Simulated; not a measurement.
# Hf2Co3Sn3, a composed functional: a self-consistent calculation at fixed positions

Program: an electronic-structure code (development build), plane waves with its own PAW datasets. The cell is a crystal's, with a point defect. It was generated, and needn't be a real material.

## Input

Lengths are in Å, energies in eV and positions fractional. Keys for the starting density, mixing and convergence are left out.

```yaml
crystal:
  lattice:
    - [-3.280947, -0.000117, 3.29269]
    - [3.256618, -0.004395, 3.268361]
    - [-0.004278, 6.534293, -0.004511]
  atoms:
    - { symbol: Hf, position: [0.978631, 0.008579, 0.996698] }
    - { symbol: Hf, position: [0.496369, 0.526136, 0.490187] }
    - { symbol: Co, position: [0.004189, 0.515767, 0.247847] }
    - { symbol: Co, position: [0.488574, 0.973643, 0.779659] }
    - { symbol: Sn, position: [0.995522, 0.518715, 0.761295] }
    - { symbol: Co, position: [0.518485, 0.988576, 0.254626] }
    - { symbol: Sn, position: [0.989984, 0.008105, 0.480337] }
    - { symbol: Sn, position: [0.521149, 0.491128, 0.017426] }
kpoints:
  mp_grid: { grid: [4, 4, 3], shift: [0.5, 0.5, 0.5] }
magnetization:
  spin_polarized: false
scf:
  occupations: { method: fermi_dirac }
  lower_state_search: "off"
hamiltonian:
  pseudopotentials: { kind: paw }
  xc: { exchange: r2scan, correlation: pbe }
basis:
  ecutwfc: 500
```

## Result

- Free energy: -64967.5179 eV per cell, -8120.9397 eV per atom (its zero depends on the PAW datasets)
- Energy extrapolated to zero smearing: -64967.4000 eV per cell
- Valence electrons: 145
- k-points at the start of the run: 24
- Spin: not polarised

Electrons near each atom are the smooth valence density's integral over a sphere (radii in Å: Hf 1.40, Co 1.39, Sn 1.40). The spheres may overlap, only waves up to 11 Å⁻¹ are summed, and the values aren't ionic charges.

| Atom | Electrons |
|---|---|
| Hf 1 | 24.07 |
| Hf 2 | 23.95 |
| Co 3 | 16.67 |
| Co 4 | 16.60 |
| Sn 5 | 12.57 |
| Co 6 | 16.64 |
| Sn 7 | 12.33 |
| Sn 8 | 12.40 |

Long-wave Fourier components of the smooth valence density, as its integral over the cell times exp(-iG·r), in electrons:

| h k l | d, Å | Re | Im |
|---|---|---|---|
| 0 0 1 | 6.534 | 3.65 | -7.79 |
| 1 0 0 | 4.648 | -4.05 | 5.10 |
| 0 1 0 | 4.614 | 4.28 | 7.50 |
| 1 0 -1 | 3.788 | 16.8 | 6.26 |
| 1 0 1 | 3.788 | 21.0 | 0.89 |
| 0 1 -1 | 3.772 | 22.2 | -9.33 |
| 0 1 1 | 3.766 | 20.4 | 1.61 |
| 1 1 0 | 3.280 | 6.00 | -1.78 |
| 1 -1 0 | 3.269 | 5.26 | 7.75 |
| 0 0 2 | 3.267 | 6.10 | 9.82 |
| 1 1 -1 | 2.933 | -6.56 | 0.15 |
| 1 1 1 | 2.930 | 1.65 | 5.09 |
| 1 -1 1 | 2.925 | -1.18 | -0.21 |
| 1 -1 -1 | 2.922 | -4.23 | -4.43 |

This state isn't known to be the ground state.
